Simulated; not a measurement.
# LaAg, PBE: a self-consistent calculation at fixed positions

Program: an electronic-structure code (development build), plane waves with its own PAW datasets. The cell is a known structure type with other elements put in, then strained and with its atoms displaced. It was generated, and needn't be a real material.

## Input

Lengths are in Å, energies in eV and positions fractional. Keys for the starting density, mixing and convergence are left out.

```yaml
crystal:
  lattice:
    - [3.849835, 0.035251, 0.022364]
    - [0.035251, 3.857578, 0.007152]
    - [0.023019, 0.007361, 3.87201]
  atoms:
    - { symbol: La, position: [0.490193, 0.486215, 0.492364] }
    - { symbol: Ag, position: [0.008616, 0.010066, 0.994595] }
kpoints:
  mp_grid: { grid: [5, 5, 5], shift: [0.5, 0.0, 0.5] }
magnetization:
  spin_polarized: false
scf:
  occupations: { method: fermi_dirac }
  lower_state_search: "off"
hamiltonian:
  pseudopotentials: { kind: paw }
  xc: pbe
basis:
  ecutwfc: 420
```

## Result

- Free energy: -13841.1951 eV per cell, -6920.5975 eV per atom (its zero depends on the PAW datasets)
- Energy extrapolated to zero smearing: -13841.1562 eV per cell
- Valence electrons: 30
- k-points at the start of the run: 63
- Spin: not polarised

Electrons near each atom are the smooth valence density's integral over a sphere (radii in Å: La 1.40, Ag 1.40). The spheres may overlap, only waves up to 11 Å⁻¹ are summed, and the values aren't ionic charges.

| Atom | Electrons |
|---|---|
| La 1 | 8.16 |
| Ag 2 | 18.06 |

Long-wave Fourier components of the smooth valence density, as its integral over the cell times exp(-iG·r), in electrons:

| h k l | d, Å | Re | Im |
|---|---|---|---|
| 0 0 1 | 3.872 | 9.08 | 0.23 |
| 0 1 0 | 3.857 | 9.07 | -1.43 |
| 1 0 0 | 3.849 | 9.07 | -1.15 |
| 1 1 0 | 2.750 | 15.0 | -0.89 |
| 1 0 1 | 2.746 | 15.1 | 0.13 |
| 0 1 1 | 2.737 | 15.0 | 0.10 |
| 0 1 -1 | 2.728 | 14.9 | -1.01 |
| 1 0 -1 | 2.714 | 14.9 | -0.98 |
| 1 -1 0 | 2.700 | 14.8 | 0.03 |
| 1 1 1 | 2.254 | 7.41 | -1.23 |
| 1 1 -1 | 2.230 | 7.25 | -1.65 |
| 1 -1 1 | 2.221 | 7.32 | 0.36 |
| 1 -1 -1 | 2.209 | 7.30 | -0.08 |
| 0 0 2 | 1.936 | 9.14 | 0.66 |

This state isn't known to be the ground state.
